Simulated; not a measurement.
# Pt5Y, r2SCAN: a self-consistent calculation at fixed positions

Program: an electronic-structure code (development build), plane waves with its own PAW datasets. The cell is a slab in vacuum. It was generated, and needn't be a real material.

## Input

Lengths are in Å, energies in eV and positions fractional. Keys for the starting density, mixing and convergence are left out.

```yaml
crystal:
  lattice:
    - [5.201993, 0.0, 0.0]
    - [0.036355, -4.370344, 0.0]
    - [0.0, 0.0, 19.94716641]
  atoms:
    - { symbol: Pt, position: [0.659543, 0.505522, 0.45754423] }
    - { symbol: Pt, position: [0.888954, 0.520046, 0.56988522] }
    - { symbol: Pt, position: [0.167387, 0.49941, 0.45200899] }
    - { symbol: "Y", position: [0.380495, 0.05934, 0.57387431] }
    - { symbol: Pt, position: [0.439041, 0.988958, 0.42612569] }
    - { symbol: Pt, position: [0.886968, 0.983556, 0.49329611] }
kpoints:
  mp_grid: { grid: [4, 4, 1], shift: [0.5, 0.0, 0.0] }
magnetization:
  spin_polarized: false
scf:
  occupations: { method: fermi_dirac, width: 0.0112 }
  lower_state_search: "off"
hamiltonian:
  pseudopotentials: { kind: paw }
  xc: r2scan
efield:
  axis: 3
  dipole_correction: true
basis:
  ecutwfc: 500
```

## Result

- Free energy: -66542.0685 eV per cell, -11090.3447 eV per atom (its zero depends on the PAW datasets)
- Energy extrapolated to zero smearing: -66542.0662 eV per cell
- Valence electrons: 101
- k-points at the start of the run: 8
- Spin: not polarised

Electrons near each atom are the smooth valence density's integral over a sphere (radii in Å: Pt 1.40, Y 1.40). The spheres may overlap, only waves up to 11 Å⁻¹ are summed, and the values aren't ionic charges.

| Atom | Electrons |
|---|---|
| Pt 1 | 17.32 |
| Pt 2 | 16.99 |
| Pt 3 | 17.07 |
| Y 4 | 8.61 |
| Pt 5 | 17.08 |
| Pt 6 | 17.17 |

Long-wave Fourier components of the smooth valence density, as its integral over the cell times exp(-iG·r), in electrons:

| h k l | d, Å | Re | Im |
|---|---|---|---|
| 0 0 1 | 19.947 | -93.5 | -6.36 |
| 0 0 2 | 9.974 | 73.1 | 12.4 |
| 0 0 3 | 6.649 | -45.7 | -17.5 |
| 1 0 0 | 5.202 | 2.68 | 8.11 |
| 1 0 1 | 5.034 | -7.91 | -0.35 |
| 1 0 -1 | 5.034 | 0.86 | -16.4 |
| 0 0 4 | 4.987 | 18.1 | 21.2 |
| 1 0 2 | 4.612 | 13.3 | -4.90 |
| 1 0 -2 | 4.612 | -1.85 | 22.8 |
| 0 1 0 | 4.370 | -7.48 | 2.01 |
| 0 1 1 | 4.269 | 8.04 | -4.01 |
| 0 1 -1 | 4.269 | 6.10 | 0.08 |
| 1 0 3 | 4.097 | -17.3 | 6.56 |
| 1 0 -3 | 4.097 | 0.31 | -25.9 |

This state isn't known to be the ground state.
